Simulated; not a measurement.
# Si2Mo10B4, r2SCAN: a self-consistent calculation at fixed positions

Program: an electronic-structure code (development build), plane waves with its own PAW datasets. The cell is a slab in vacuum. It was generated, and needn't be a real material.

## Input

Lengths are in Å, energies in eV and positions fractional. Keys for the starting density, mixing and convergence are left out.

```yaml
crystal:
  lattice:
    - [6.070077, 0.0, 0.0]
    - [-0.026691, 6.133393, 0.0]
    - [0.0, 0.0, 14.160201]
  atoms:
    - { symbol: Si, position: [0.682351, 0.718051, 0.334119] }
    - { symbol: Si, position: [0.148441, 0.232065, 0.359078] }
    - { symbol: Mo, position: [0.8658, 0.386842, 0.024738] }
    - { symbol: Mo, position: [0.340627, 0.576711, 0.035515] }
    - { symbol: Mo, position: [0.524475, 0.055748, 0.033741] }
    - { symbol: Mo, position: [0.035257, 0.863384, 0.054561] }
    - { symbol: Mo, position: [0.052682, 0.821256, 0.245172] }
    - { symbol: Mo, position: [0.508213, 0.054909, 0.263175] }
    - { symbol: Mo, position: [0.347256, 0.55791, 0.279547] }
    - { symbol: Mo, position: [0.801904, 0.363668, 0.282252] }
    - { symbol: Mo, position: [0.191594, 0.157598, 0.156827] }
    - { symbol: Mo, position: [0.724437, 0.740084, 0.146298] }
    - { symbol: B, position: [0.033971, 0.582418, 0.145423] }
    - { symbol: B, position: [0.548238, 0.281626, 0.147896] }
    - { symbol: B, position: [0.305227, 0.838555, 0.146458] }
    - { symbol: B, position: [0.821039, 0.038297, 0.151789] }
kpoints:
  mp_grid: { grid: [3, 3, 1], shift: [0.5, 0.0, 0.0] }
magnetization:
  spin_polarized: false
scf:
  occupations: { method: fermi_dirac }
  lower_state_search: "off"
hamiltonian:
  pseudopotentials: { kind: paw }
  xc: r2scan
basis:
  ecutwfc: 500
```

## Result

- Free energy: -51564.1672 eV per cell, -3222.7605 eV per atom (its zero depends on the PAW datasets)
- Energy extrapolated to zero smearing: -51563.9367 eV per cell
- Valence electrons: 160
- k-points at the start of the run: 5
- Spin: not polarised

Electrons near each atom are the smooth valence density's integral over a sphere (radii in Å: Si 1.40, Mo 1.40, B 1.15). The spheres may overlap, only waves up to 11 Å⁻¹ are summed, and the values aren't ionic charges.

| Atom | Electrons |
|---|---|
| Si 1 | 3.68 |
| Si 2 | 3.20 |
| Mo 3 | 12.29 |
| Mo 4 | 12.47 |
| Mo 5 | 12.57 |
| Mo 6 | 13.26 |
| Mo 7 | 13.37 |
| Mo 8 | 12.87 |
| Mo 9 | 12.65 |
| Mo 10 | 12.59 |
| Mo 11 | 13.14 |
| Mo 12 | 13.39 |
| B 13 | 3.25 |
| B 14 | 2.93 |
| B 15 | 3.41 |
| B 16 | 3.28 |

Long-wave Fourier components of the smooth valence density, as its integral over the cell times exp(-iG·r), in electrons:

| h k l | d, Å | Re | Im |
|---|---|---|---|
| 0 0 1 | 14.160 | 65.0 | -104 |
| 0 0 2 | 7.080 | -17.0 | -39.2 |
| 0 1 0 | 6.133 | 3.52 | 6.95 |
| 1 0 0 | 6.070 | 0.95 | -2.60 |
| 0 1 1 | 5.628 | 11.4 | 1.70 |
| 0 1 -1 | 5.628 | -0.11 | 10.5 |
| 1 0 1 | 5.579 | 1.33 | -1.44 |
| 1 0 -1 | 5.579 | 6.01 | -0.95 |
| 0 0 3 | 4.720 | 21.2 | 1.45 |
| 0 1 2 | 4.636 | 6.49 | -14.3 |
| 0 1 -2 | 4.636 | -12.1 | 11.4 |
| 1 0 2 | 4.608 | -0.24 | -5.63 |
| 1 0 -2 | 4.608 | 4.46 | 8.01 |
| 1 -1 0 | 4.324 | -9.57 | -10.2 |

This state isn't known to be the ground state.
